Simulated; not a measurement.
# Rh3Pa, r2SCAN: a self-consistent calculation at fixed positions

Program: an electronic-structure code (development build), plane waves with its own PAW datasets. The cell matches entry 1523566 of the Crystallography Open Database, at 1.039 times its volume per atom.

## Input

Lengths are in Å, energies in eV and positions fractional. Keys for the starting density, mixing and convergence are left out.

```yaml
crystal:
  lattice:
    - [4.088484, 0.0, 0.0]
    - [0.0, 4.088484, 0.0]
    - [0.0, 0.0, 4.088484]
  atoms:
    - { symbol: Rh, position: [0.0, 0.5, 0.5] }
    - { symbol: Rh, position: [0.5, 0.0, 0.5] }
    - { symbol: Rh, position: [0.5, 0.5, 0.0] }
    - { symbol: Pa, position: [0.0, 0.0, 0.0] }
kpoints:
  mp_grid: { grid: [5, 5, 5], shift: [0.0, 0.0, 0.0] }
magnetization:
  spin_polarized: false
scf:
  occupations: { method: fermi_dirac }
  lower_state_search: "off"
hamiltonian:
  pseudopotentials: { kind: paw }
  xc: r2scan
basis:
  ecutwfc: 500
```

## Result

- Free energy: -32907.0470 eV per cell, -8226.7618 eV per atom (its zero depends on the PAW datasets)
- Energy extrapolated to zero smearing: -32906.9854 eV per cell
- Valence electrons: 64
- k-points at the start of the run: 10
- Spin: not polarised

Electrons near each atom are the smooth valence density's integral over a sphere (radii in Å: Rh 1.40, Pa 1.40). The spheres may overlap, only waves up to 11 Å⁻¹ are summed, and the values aren't ionic charges.

| Atom | Electrons |
|---|---|
| Rh 1 | 16.36 |
| Rh 2 | 16.36 |
| Rh 3 | 16.36 |
| Pa 4 | 9.83 |

Long-wave Fourier components of the smooth valence density, as its integral over the cell times exp(-iG·r), in electrons:

| h k l | d, Å | Re | Im |
|---|---|---|---|
| 0 0 1 | 4.088 | -5.91 | 0.00 |
| 0 1 0 | 4.088 | -5.91 | 0.00 |
| 1 0 0 | 4.088 | -5.91 | 0.00 |
| 0 1 1 | 2.891 | -6.08 | 0.00 |
| 0 1 -1 | 2.891 | -6.08 | 0.00 |
| 1 0 1 | 2.891 | -6.08 | 0.00 |
| 1 0 -1 | 2.891 | -6.08 | 0.00 |
| 1 1 0 | 2.891 | -6.08 | 0.00 |
| 1 -1 0 | 2.891 | -6.08 | 0.00 |
| 1 1 1 | 2.361 | 27.8 | 0.00 |
| 1 1 -1 | 2.361 | 27.8 | 0.00 |
| 1 -1 1 | 2.361 | 27.8 | 0.00 |
| 1 -1 -1 | 2.361 | 27.8 | 0.00 |
| 0 0 2 | 2.044 | 22.3 | 0.00 |

This state isn't known to be the ground state.
